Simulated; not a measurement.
# F6Br2, a composed functional: a self-consistent calculation at fixed positions

Program: an electronic-structure code (development build), plane waves with its own PAW datasets. The cell is a known structure type with other elements put in, at an estimated volume, with no exact symmetry. It was generated, and needn't be a real material.

## Input

Lengths are in Å, energies in eV and positions fractional. Keys for the starting density, mixing and convergence are left out.

```yaml
crystal:
  lattice:
    - [2.54854935, 3.41598567, -0.03606458]
    - [2.64969363, -3.48957667, 0.07940542]
    - [-0.05401443, 0.10470548, -7.00337725]
  atoms:
    - { symbol: F, position: [0.114276, 0.874901, 0.028737] }
    - { symbol: F, position: [0.870308, 0.116197, 0.522114] }
    - { symbol: F, position: [0.563076, 0.433362, 0.787172] }
    - { symbol: F, position: [0.429666, 0.534523, 0.281484] }
    - { symbol: F, position: [0.242507, 0.759189, 0.695752] }
    - { symbol: F, position: [0.754321, 0.24339, 0.191308] }
    - { symbol: Br, position: [0.336326, 0.655131, 0.927116] }
    - { symbol: Br, position: [0.65352, 0.346203, 0.436599] }
kpoints:
  mp_grid: { grid: [5, 4, 3], shift: [0.5, 0.0, 0.5] }
magnetization:
  spin_polarized: false
scf:
  occupations: { method: fermi_dirac, width: 0.0117 }
  lower_state_search: "off"
hamiltonian:
  pseudopotentials: { kind: paw }
  xc: { exchange: { rpbe: 0.84, rpw86: 0.16 }, correlation: pbe }
basis:
  ecutwfc: 420
```

## Result

- Free energy: -10444.1414 eV per cell, -1305.5177 eV per atom (its zero depends on the PAW datasets)
- Energy extrapolated to zero smearing: -10444.1414 eV per cell
- Valence electrons: 56
- k-points at the start of the run: 31
- Spin: not polarised

Electrons near each atom are the smooth valence density's integral over a sphere (radii in Å: F 0.96, Br 1.40). The spheres may overlap, only waves up to 11 Å⁻¹ are summed, and the values aren't ionic charges.

| Atom | Electrons |
|---|---|
| F 1 | 6.80 |
| F 2 | 6.78 |
| F 3 | 6.74 |
| F 4 | 6.73 |
| F 5 | 6.68 |
| F 6 | 6.65 |
| Br 7 | 7.47 |
| Br 8 | 7.26 |

Long-wave Fourier components of the smooth valence density, as its integral over the cell times exp(-iG·r), in electrons:

| h k l | d, Å | Re | Im |
|---|---|---|---|
| 0 0 1 | 7.000 | 0.24 | 0.01 |
| 0 1 0 | 4.209 | -6.67 | -0.94 |
| 1 0 0 | 4.095 | -6.21 | 0.05 |
| 0 1 -1 | 3.658 | 8.11 | 7.96 |
| 0 1 1 | 3.558 | -8.60 | 8.28 |
| 1 0 1 | 3.545 | 7.53 | -8.10 |
| 1 0 -1 | 3.525 | -6.86 | -7.64 |
| 0 0 2 | 3.500 | -3.97 | -1.34 |
| 1 -1 0 | 3.450 | -4.75 | -0.95 |
| 1 -1 1 | 3.134 | 4.23 | -8.14 |
| 1 -1 -1 | 3.057 | -4.36 | -6.55 |
| 0 1 -2 | 2.734 | 13.4 | 9.18 |
| 1 0 2 | 2.669 | 13.7 | -7.09 |
| 1 0 -2 | 2.652 | 13.3 | 8.95 |

This state isn't known to be the ground state.
